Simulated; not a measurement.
# As4NbO6K, r2SCAN with spin-orbit coupling: a self-consistent calculation at fixed positions

Program: an electronic-structure code (development build), plane waves with its own PAW datasets. The cell is a known structure type with other elements put in, at an estimated volume. It was generated, and needn't be a real material.

## Input

Lengths are in Å, energies in eV and positions fractional. Keys for the starting density, mixing and convergence are left out.

```yaml
crystal:
  lattice:
    - [2.534284, 4.389505, 0.0]
    - [-2.534284, 4.389505, 0.0]
    - [0.0, 0.0, 8.643547]
  atoms:
    - { symbol: As, position: [0.3333, 0.3334, 0.208] }
    - { symbol: As, position: [0.6666, 0.6667, 0.208] }
    - { symbol: As, position: [0.3333, 0.3334, 0.792] }
    - { symbol: As, position: [0.6667, 0.6667, 0.792] }
    - { symbol: Nb, position: [0.0, 0.0, 0.0] }
    - { symbol: O, position: [0.5, 0.5, 0.318] }
    - { symbol: O, position: [0.5, 0.0, 0.318] }
    - { symbol: O, position: [0.0, 0.5, 0.318] }
    - { symbol: O, position: [0.0, 0.5, 0.682] }
    - { symbol: O, position: [0.5, 0.0, 0.682] }
    - { symbol: O, position: [0.5, 0.5, 0.682] }
    - { symbol: K, position: [0.0, 0.0, 0.5] }
kpoints:
  mp_grid: { grid: [4, 4, 2], shift: [0.0, 0.0, 0.0] }
magnetization:
  noncollinear: true
  spin_orbit: true
scf:
  occupations: { method: fermi_dirac }
hamiltonian:
  pseudopotentials: { kind: paw_fr }
  xc: r2scan
basis:
  ecutwfc: 500
```

## Result

- Free energy: -28949.8432 eV per cell, -2412.4869 eV per atom (its zero depends on the PAW datasets)
- Energy extrapolated to zero smearing: -28949.7255 eV per cell
- Valence electrons: 118
- k-points at the start of the run: 14
- Spin: spinor wavefunctions, with every site's spin moment under 0.01 μB

Electrons near each atom are the smooth valence density's integral over a sphere (radii in Å: As 1.40, Nb 1.40, O 0.95, K 1.40). The spheres may overlap, only waves up to 11 Å⁻¹ are summed, and the values aren't ionic charges.

| Atom | Electrons |
|---|---|
| As 1 | 15.63 |
| As 2 | 15.63 |
| As 3 | 15.63 |
| As 4 | 15.63 |
| Nb 5 | 10.93 |
| O 6 | 5.91 |
| O 7 | 5.91 |
| O 8 | 5.91 |
| O 9 | 5.91 |
| O 10 | 5.91 |
| O 11 | 5.91 |
| K 12 | 7.81 |

Long-wave Fourier components of the smooth valence density, as its integral over the cell times exp(-iG·r), in electrons:

| h k l | d, Å | Re | Im |
|---|---|---|---|
| 0 0 1 | 8.643 | 3.86 | 0.00 |
| 0 1 0 | 4.389 | -18.7 | 0.01 |
| 1 1 0 | 4.389 | -18.7 | 0.00 |
| 1 0 0 | 4.389 | -18.7 | 0.00 |
| 0 0 2 | 4.322 | -45.5 | 0.00 |
| 0 1 1 | 3.914 | 0.49 | 0.00 |
| 0 1 -1 | 3.914 | 0.49 | 0.00 |
| 1 1 1 | 3.914 | 0.49 | 0.00 |
| 1 1 -1 | 3.914 | 0.49 | 0.01 |
| 1 0 1 | 3.914 | 0.49 | 0.00 |
| 1 0 -1 | 3.914 | 0.49 | -0.01 |
| 0 1 2 | 3.080 | 35.2 | -0.01 |
| 0 1 -2 | 3.080 | 35.2 | -0.01 |
| 1 0 2 | 3.080 | 35.2 | 0.01 |

A later search on this cell and these settings reached a lower state, so the state above isn't the ground state.
